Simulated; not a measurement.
# O6V2, a composed functional: a self-consistent calculation at fixed positions

Program: an electronic-structure code (development build), plane waves with its own PAW datasets. The cell is a known structure type with other elements put in, then strained and with its atoms displaced. It was generated, and needn't be a real material.

## Input

Lengths are in Å, energies in eV and positions fractional. Keys for the starting density, mixing and convergence are left out.

```yaml
crystal:
  lattice:
    - [4.510128, -0.055028, 0.139383]
    - [-0.045821, 3.934484, -0.068658]
    - [0.124371, -0.073574, 4.132385]
  atoms:
    - { symbol: O, position: [0.274695, 0.015266, 0.843722] }
    - { symbol: O, position: [0.763065, 0.966281, 0.829168] }
    - { symbol: O, position: [0.75571, 0.49434, 0.132042] }
    - { symbol: O, position: [0.261239, 0.495866, 0.161383] }
    - { symbol: V, position: [0.02009, 0.013636, 0.373531] }
    - { symbol: V, position: [0.482121, 0.496723, 0.678563] }
    - { symbol: O, position: [0.983669, 0.499563, 0.671911] }
    - { symbol: O, position: [0.492166, 0.995996, 0.340478] }
kpoints:
  mp_grid: { grid: [4, 5, 5], shift: [0.0, 0.0, 0.5] }
magnetization:
  spin_polarized: false
scf:
  occupations: { method: fermi_dirac }
  lower_state_search: "off"
hamiltonian:
  pseudopotentials: { kind: paw }
  xc: { exchange: r2scan, correlation: pbe }
basis:
  ecutwfc: 500
```

## Result

- Free energy: -9231.5656 eV per cell, -1153.9457 eV per atom (its zero depends on the PAW datasets)
- Energy extrapolated to zero smearing: -9231.4677 eV per cell
- Valence electrons: 62
- k-points at the start of the run: 51
- Spin: not polarised

Electrons near each atom are the smooth valence density's integral over a sphere (radii in Å: O 0.95, V 1.40). The spheres may overlap, only waves up to 11 Å⁻¹ are summed, and the values aren't ionic charges.

| Atom | Electrons |
|---|---|
| O 1 | 5.46 |
| O 2 | 5.42 |
| O 3 | 5.36 |
| O 4 | 5.45 |
| V 5 | 11.69 |
| V 6 | 11.73 |
| O 7 | 5.50 |
| O 8 | 5.49 |

Long-wave Fourier components of the smooth valence density, as its integral over the cell times exp(-iG·r), in electrons:

| h k l | d, Å | Re | Im |
|---|---|---|---|
| 1 0 0 | 4.503 | -0.62 | -2.13 |
| 0 0 1 | 4.125 | -4.79 | 2.67 |
| 0 1 0 | 3.932 | -0.13 | -0.65 |
| 1 0 1 | 3.137 | -3.44 | -4.31 |
| 1 -1 0 | 2.995 | 8.44 | -0.28 |
| 1 0 -1 | 2.954 | -0.90 | 6.72 |
| 1 1 0 | 2.930 | 5.57 | -1.31 |
| 0 1 -1 | 2.896 | -2.28 | 6.63 |
| 0 1 1 | 2.799 | -3.97 | -5.41 |
| 1 -1 1 | 2.503 | -3.88 | 1.12 |
| 1 1 1 | 2.404 | -6.02 | 0.14 |
| 1 1 -1 | 2.373 | -2.88 | 0.27 |
| 1 -1 -1 | 2.351 | -3.34 | -2.49 |
| 2 0 0 | 2.252 | 5.72 | 3.17 |

This state isn't known to be the ground state.
